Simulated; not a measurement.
# CuO5TeBa2, PBE: a self-consistent calculation at fixed positions

Program: an electronic-structure code (development build), plane waves with its own PAW datasets. The cell is a crystal's, with a point defect. It was generated, and needn't be a real material.

## Input

Lengths are in Å, energies in eV and positions fractional. Keys for the starting density, mixing and convergence are left out.

```yaml
crystal:
  lattice:
    - [-0.007393, 5.656044, -0.010011]
    - [5.636317, -0.007393, -0.007065]
    - [2.819924, 2.832064, -4.385763]
  atoms:
    - { symbol: Cu, position: [0.007368, 0.988215, 0.019713], spin: 1.0 }
    - { symbol: O, position: [0.237595, 0.259724, 0.996546] }
    - { symbol: O, position: [0.261541, 0.741486, 0.01021] }
    - { symbol: O, position: [0.758778, 0.762259, 0.97419] }
    - { symbol: O, position: [0.739711, 0.233818, 0.988562] }
    - { symbol: Te, position: [0.480063, 0.494284, 0.999429] }
    - { symbol: O, position: [0.282412, 0.291651, 0.43741] }
    - { symbol: Ba, position: [0.747463, 0.2324, 0.50406] }
    - { symbol: Ba, position: [0.236868, 0.742859, 0.524522] }
kpoints:
  mp_grid: { grid: [4, 4, 4], shift: [0.0, 0.0, 0.0] }
magnetization:
  spin_polarized: true
scf:
  occupations: { method: tetrahedron }
hamiltonian:
  pseudopotentials: { kind: paw }
  xc: pbe
basis:
  ecutwfc: 420
```

## Result

- Free energy: -28343.6470 eV per cell, -3149.2941 eV per atom (its zero depends on the PAW datasets)
- Valence electrons: 85
- k-points at the start of the run: 36
- Spin: collinear, with every site's spin moment under 0.01 μB

Electrons near each atom are the smooth valence density's integral over a sphere (radii in Å: Cu 1.40, O 0.95, Te 1.40, Ba 1.40). The spheres may overlap, only waves up to 11 Å⁻¹ are summed, and the values aren't ionic charges.

| Atom | Electrons |
|---|---|
| Cu 1 | 18.75 |
| O 2 | 5.76 |
| O 3 | 5.77 |
| O 4 | 5.64 |
| O 5 | 5.63 |
| Te 6 | 15.00 |
| O 7 | 5.71 |
| Ba 8 | 7.37 |
| Ba 9 | 7.37 |

Long-wave Fourier components of the smooth valence density, as its integral over the cell times exp(-iG·r), in electrons:

| h k l | d, Å | Re | Im |
|---|---|---|---|
| 1 0 1 | 4.758 | 2.15 | 1.03 |
| 0 1 1 | 4.745 | 2.88 | 4.18 |
| 1 0 0 | 4.743 | 3.85 | -7.52 |
| 0 1 0 | 4.734 | 3.80 | -4.41 |
| 0 0 1 | 4.377 | 33.1 | -1.91 |
| 1 -1 0 | 3.998 | 21.9 | 1.35 |
| 1 1 1 | 3.987 | 21.7 | -0.02 |
| 1 1 2 | 2.954 | 25.1 | -3.76 |
| 1 -1 1 | 2.953 | 25.4 | -3.10 |
| 1 -1 -1 | 2.951 | 25.6 | 3.28 |
| 1 1 0 | 2.941 | 25.8 | 5.80 |
| 2 0 1 | 2.828 | 15.7 | -1.81 |
| 0 2 1 | 2.818 | 16.0 | -0.11 |
| 1 0 2 | 2.597 | 4.48 | -8.71 |

This state isn't known to be the ground state.
